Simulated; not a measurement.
# LiCs2F6Mn, r2SCAN +U: a self-consistent calculation at fixed positions

Program: an electronic-structure code (development build), plane waves with its own PAW datasets. The cell is a known structure type with other elements put in, at an estimated volume. It was generated, and needn't be a real material.

## Input

Lengths are in Å, energies in eV and positions fractional. Keys for the starting density, mixing and convergence are left out.

```yaml
crystal:
  lattice:
    - [3.08984088, 5.3517588, 0.0]
    - [-3.08984088, 5.3517588, 0.0]
    - [0.0, 0.0, 5.02958278]
  atoms:
    - { symbol: Li, position: [0.0, 0.0, 0.5] }
    - { symbol: Cs, position: [0.3333, 0.3333, 0.2699] }
    - { symbol: Cs, position: [0.6666, 0.6667, 0.7301] }
    - { symbol: F, position: [0.1388, 0.1392, 0.7618] }
    - { symbol: F, position: [0.722, 0.1388, 0.7618] }
    - { symbol: F, position: [0.1392, 0.722, 0.7618] }
    - { symbol: F, position: [0.278, 0.8608, 0.2382] }
    - { symbol: F, position: [0.8608, 0.8612, 0.2382] }
    - { symbol: F, position: [0.8612, 0.278, 0.2382] }
    - { symbol: Mn, position: [0.0, 0.0, 0.0] }
kpoints:
  mp_grid: { grid: [4, 4, 4], shift: [0.0, 0.0, 0.5] }
magnetization:
  spin_polarized: false
scf:
  occupations: { method: cold, width: 0.2272 }
  lower_state_search: "off"
hamiltonian:
  pseudopotentials: { kind: paw }
  xc: r2scan
  hubbard:
    projectors: all-electron-ortho-atomic
    sites: [{ species: Mn, l: d, u_eff: 2.63 }]
basis:
  ecutwfc: 500
```

## Result

- Free energy: -20347.6863 eV per cell, -2034.7686 eV per atom (its zero depends on the PAW datasets)
- Energy extrapolated to zero smearing: -20347.6386 eV per cell
- Valence electrons: 78
- k-points at the start of the run: 20
- Spin: not polarised

Electrons near each atom are the smooth valence density's integral over a sphere (radii in Å: Li 1.40, Cs 1.40, F 0.96, Mn 1.40). The spheres may overlap, only waves up to 11 Å⁻¹ are summed, and the values aren't ionic charges.

| Atom | Electrons |
|---|---|
| Li 1 | 3.86 |
| Cs 2 | 6.70 |
| Cs 3 | 6.70 |
| F 4 | 6.75 |
| F 5 | 6.75 |
| F 6 | 6.75 |
| F 7 | 6.75 |
| F 8 | 6.75 |
| F 9 | 6.75 |
| Mn 10 | 15.48 |

Eigenvalues of the Hubbard occupation matrices (for one spin):

- Mn 10 3d: 0.21 0.21 0.58 0.58 1.00

Long-wave Fourier components of the smooth valence density, as its integral over the cell times exp(-iG·r), in electrons:

| h k l | d, Å | Re | Im |
|---|---|---|---|
| 0 1 0 | 5.352 | 23.8 | 0.00 |
| 1 0 0 | 5.352 | 23.8 | 0.00 |
| 1 1 0 | 5.352 | 23.8 | 0.00 |
| 0 0 1 | 5.030 | 11.7 | 0.00 |
| 0 1 1 | 3.665 | 10.1 | 0.00 |
| 0 1 -1 | 3.665 | 11.3 | 0.00 |
| 1 0 1 | 3.665 | 10.1 | 0.00 |
| 1 0 -1 | 3.665 | 11.3 | 0.00 |
| 1 1 1 | 3.665 | 11.3 | 0.00 |
| 1 1 -1 | 3.665 | 10.1 | 0.00 |
| 1 -1 0 | 3.090 | 10.4 | 0.05 |
| 1 2 0 | 3.090 | 10.4 | 0.05 |
| 2 1 0 | 3.090 | 10.4 | -0.05 |
| 0 2 0 | 2.676 | -4.30 | 0.00 |

A later search on this cell and these settings reached a state 94 meV per atom lower, so the state above isn't the ground state.
